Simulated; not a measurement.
# B2Na6S6, PBE: a self-consistent calculation at fixed positions

Program: an electronic-structure code (development build), plane waves with its own PAW datasets. The cell is disordered. It was generated, and needn't be a real material.

## Input

Lengths are in Å, energies in eV and positions fractional. Keys for the starting density, mixing and convergence are left out.

```yaml
crystal:
  lattice:
    - [8.447836, -0.962177, 0.602726]
    - [-0.617746, 5.656416, -0.186286]
    - [-0.647458, -0.453748, 6.34555]
  atoms:
    - { symbol: B, position: [0.63547, 0.912604, 0.24808] }
    - { symbol: B, position: [0.611834, 0.15359, 0.535879] }
    - { symbol: Na, position: [0.594571, 0.288773, 0.038892] }
    - { symbol: Na, position: [0.448172, 0.540999, 0.424847] }
    - { symbol: Na, position: [0.012048, 0.66876, 0.783305] }
    - { symbol: Na, position: [0.298106, 0.046326, 0.619036] }
    - { symbol: S, position: [0.322056, 0.512084, 0.81835] }
    - { symbol: S, position: [0.157613, 0.201103, 0.993158] }
    - { symbol: Na, position: [0.301755, 0.860276, 0.135232] }
    - { symbol: Na, position: [0.662013, 0.786234, 0.833384] }
    - { symbol: S, position: [0.890613, 0.215484, 0.910983] }
    - { symbol: S, position: [0.983355, 0.982258, 0.244502] }
    - { symbol: S, position: [0.78761, 0.669873, 0.396963] }
    - { symbol: S, position: [0.88777, 0.230607, 0.524657] }
kpoints:
  mp_grid: { grid: [2, 3, 3], shift: [0.0, 0.0, 0.5] }
magnetization:
  spin_polarized: false
scf:
  occupations: { method: fermi_dirac }
  lower_state_search: "off"
hamiltonian:
  pseudopotentials: { kind: paw }
  xc: pbe
basis:
  ecutwfc: 420
```

## Result

- Free energy: -14639.5499 eV per cell, -1045.6821 eV per atom (its zero depends on the PAW datasets)
- Energy extrapolated to zero smearing: -14639.4509 eV per cell
- Valence electrons: 96
- k-points at the start of the run: 10
- Spin: not polarised

Electrons near each atom are the smooth valence density's integral over a sphere (radii in Å: B 1.15, Na 1.40, S 1.32). The spheres may overlap, only waves up to 11 Å⁻¹ are summed, and the values aren't ionic charges.

| Atom | Electrons |
|---|---|
| B 1 | 2.21 |
| B 2 | 2.19 |
| Na 3 | 8.25 |
| Na 4 | 8.30 |
| Na 5 | 8.25 |
| Na 6 | 8.27 |
| S 7 | 5.27 |
| S 8 | 5.28 |
| Na 9 | 8.30 |
| Na 10 | 8.28 |
| S 11 | 5.19 |
| S 12 | 5.19 |
| S 13 | 5.14 |
| S 14 | 5.11 |

Long-wave Fourier components of the smooth valence density, as its integral over the cell times exp(-iG·r), in electrons:

| h k l | d, Å | Re | Im |
|---|---|---|---|
| 1 0 0 | 8.303 | -4.64 | -0.25 |
| 0 0 1 | 6.361 | 6.01 | 7.14 |
| 0 1 0 | 5.524 | 4.93 | 3.33 |
| 1 -1 0 | 5.166 | 4.50 | -2.72 |
| 1 0 -1 | 5.160 | 1.30 | -6.53 |
| 1 0 1 | 4.946 | 2.81 | 5.27 |
| 0 1 -1 | 4.393 | 4.32 | 2.00 |
| 1 1 0 | 4.185 | 6.20 | -5.01 |
| 2 0 0 | 4.152 | -1.42 | 4.42 |
| 1 -1 1 | 4.146 | -6.98 | -2.30 |
| 0 1 1 | 3.979 | 1.64 | -6.30 |
| 1 -1 -1 | 3.887 | -5.76 | 1.21 |
| 2 -1 0 | 3.748 | -11.6 | 1.33 |
| 1 1 -1 | 3.664 | 5.90 | 17.9 |

This state isn't known to be the ground state.
